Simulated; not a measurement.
# Li4Fe2Si2O8, a composed functional: a self-consistent calculation at fixed positions

Program: an electronic-structure code (development build), plane waves with its own PAW datasets. The cell is disordered. It was generated, and needn't be a real material.

## Input

Lengths are in Å, energies in eV and positions fractional. Keys for the starting density, mixing and convergence are left out.

```yaml
crystal:
  lattice:
    - [5.377803, 0.369757, 0.023202]
    - [0.599324, 6.144052, -0.989846]
    - [-1.753363, -0.668578, 5.556759]
  atoms:
    - { symbol: Li, position: [0.944243, 0.324839, 0.254757] }
    - { symbol: Li, position: [0.989759, 0.761127, 0.435733] }
    - { symbol: Li, position: [0.414805, 0.869493, 0.380513] }
    - { symbol: Li, position: [0.783165, 0.023808, 0.782314] }
    - { symbol: Fe, position: [0.28419, 0.063937, 0.011705] }
    - { symbol: Fe, position: [0.622186, 0.625009, 0.018759] }
    - { symbol: Si, position: [0.864285, 0.382408, 0.705599] }
    - { symbol: Si, position: [0.24129, 0.494516, 0.105428] }
    - { symbol: O, position: [0.211005, 0.252458, 0.6005] }
    - { symbol: O, position: [0.486132, 0.282622, 0.899307] }
    - { symbol: O, position: [0.580321, 0.332258, 0.360752] }
    - { symbol: O, position: [0.623922, 0.690578, 0.665623] }
    - { symbol: O, position: [0.949403, 0.713926, 0.907986] }
    - { symbol: O, position: [0.347651, 0.529672, 0.492127] }
    - { symbol: O, position: [0.216363, 0.554576, 0.747482] }
    - { symbol: O, position: [0.719837, 0.99062, 0.126415] }
kpoints:
  mp_grid: { grid: [4, 3, 4], shift: [0.0, 0.0, 0.0] }
magnetization:
  spin_polarized: false
scf:
  occupations: { method: tetrahedron }
  lower_state_search: "off"
hamiltonian:
  pseudopotentials: { kind: paw }
  xc: { exchange: b88, correlation: lyp }
basis:
  ecutwfc: 420
```

## Result

- Free energy: -15606.8464 eV per cell, -975.4279 eV per atom (its zero depends on the PAW datasets)
- Valence electrons: 100
- k-points at the start of the run: 26
- Spin: not polarised

Electrons near each atom are the smooth valence density's integral over a sphere (radii in Å: Li 1.40, Fe 1.40, Si 1.40, O 0.95). The spheres may overlap, only waves up to 11 Å⁻¹ are summed, and the values aren't ionic charges.

| Atom | Electrons |
|---|---|
| Li 1 | 2.87 |
| Li 2 | 2.60 |
| Li 3 | 2.70 |
| Li 4 | 2.91 |
| Fe 5 | 15.17 |
| Fe 6 | 15.46 |
| Si 7 | 3.33 |
| Si 8 | 3.45 |
| O 9 | 5.44 |
| O 10 | 5.50 |
| O 11 | 5.46 |
| O 12 | 5.49 |
| O 13 | 5.51 |
| O 14 | 5.46 |
| O 15 | 5.49 |
| O 16 | 5.41 |

Long-wave Fourier components of the smooth valence density, as its integral over the cell times exp(-iG·r), in electrons:

| h k l | d, Å | Re | Im |
|---|---|---|---|
| 0 1 0 | 5.962 | -10.9 | 2.11 |
| 0 0 1 | 5.404 | 22.9 | 6.58 |
| 1 0 0 | 5.122 | -18.8 | -4.34 |
| 0 1 -1 | 4.641 | 14.0 | 12.7 |
| 1 0 -1 | 4.349 | -12.3 | 0.85 |
| 1 1 -1 | 4.093 | -7.00 | -6.76 |
| 1 1 0 | 4.052 | -9.05 | -4.26 |
| 1 -1 0 | 3.737 | 20.2 | -6.36 |
| 0 1 1 | 3.573 | 6.61 | -1.62 |
| 1 0 1 | 3.299 | -1.20 | 8.11 |
| 1 -1 -1 | 3.127 | 10.5 | -20.7 |
| 1 -1 1 | 3.023 | 6.50 | -10.5 |
| 0 2 0 | 2.981 | 1.30 | -18.8 |
| 0 2 -1 | 2.950 | 1.06 | -14.7 |

This state isn't known to be the ground state.
